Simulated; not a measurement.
# Sc2Co4, PBE: a self-consistent calculation at fixed positions

Program: an electronic-structure code (development build), plane waves with its own PAW datasets. The cell is a known structure type with other elements put in, at an estimated volume. It was generated, and needn't be a real material.

## Input

Lengths are in Å, energies in eV and positions fractional. Keys for the starting density, mixing and convergence are left out.

```yaml
crystal:
  lattice:
    - [0.0, 3.543063, 3.543063]
    - [3.543063, 0.0, 3.543063]
    - [3.543063, 3.543063, 0.0]
  atoms:
    - { symbol: Sc, position: [0.0, 0.0, 0.0] }
    - { symbol: Sc, position: [0.25, 0.25, 0.25] }
    - { symbol: Co, position: [0.625, 0.625, 0.625] }
    - { symbol: Co, position: [0.125, 0.625, 0.625] }
    - { symbol: Co, position: [0.625, 0.625, 0.125] }
    - { symbol: Co, position: [0.625, 0.125, 0.625] }
kpoints:
  mp_grid: { grid: [5, 5, 5], shift: [0.0, 0.0, 0.0] }
magnetization:
  spin_polarized: false
scf:
  occupations: { method: fermi_dirac, width: 0.0377 }
  lower_state_search: "off"
hamiltonian:
  pseudopotentials: { kind: paw }
  xc: pbe
basis:
  ecutwfc: 420
```

## Result

- Free energy: -24777.8432 eV per cell, -4129.6405 eV per atom (its zero depends on the PAW datasets)
- Energy extrapolated to zero smearing: -24777.8249 eV per cell
- Valence electrons: 90
- k-points at the start of the run: 10
- Spin: not polarised

Electrons near each atom are the smooth valence density's integral over a sphere (radii in Å: Sc 1.40, Co 1.39). The spheres may overlap, only waves up to 11 Å⁻¹ are summed, and the values aren't ionic charges.

| Atom | Electrons |
|---|---|
| Sc 1 | 9.44 |
| Sc 2 | 9.44 |
| Co 3 | 16.76 |
| Co 4 | 16.76 |
| Co 5 | 16.76 |
| Co 6 | 16.76 |

Long-wave Fourier components of the smooth valence density, as its integral over the cell times exp(-iG·r), in electrons:

| h k l | d, Å | Re | Im |
|---|---|---|---|
| 0 0 1 | 4.091 | -12.4 | 12.4 |
| 0 1 0 | 4.091 | -12.4 | 12.4 |
| 1 0 0 | 4.091 | -12.4 | 12.4 |
| 1 1 1 | 4.091 | -12.4 | -12.4 |
| 1 2 1 | 2.505 | 10.6 | 0.00 |
| 2 1 1 | 2.505 | 10.6 | 0.00 |
| 0 1 -1 | 2.505 | 10.6 | 0.00 |
| 1 0 -1 | 2.505 | 10.6 | 0.00 |
| 1 1 2 | 2.505 | 10.6 | 0.00 |
| 1 -1 0 | 2.505 | 10.6 | 0.00 |
| 0 1 2 | 2.136 | 18.7 | 18.7 |
| 0 2 1 | 2.136 | 18.7 | 18.7 |
| 1 0 2 | 2.136 | 18.7 | 18.7 |
| 1 1 -1 | 2.136 | 18.7 | -18.7 |

This state isn't known to be the ground state.
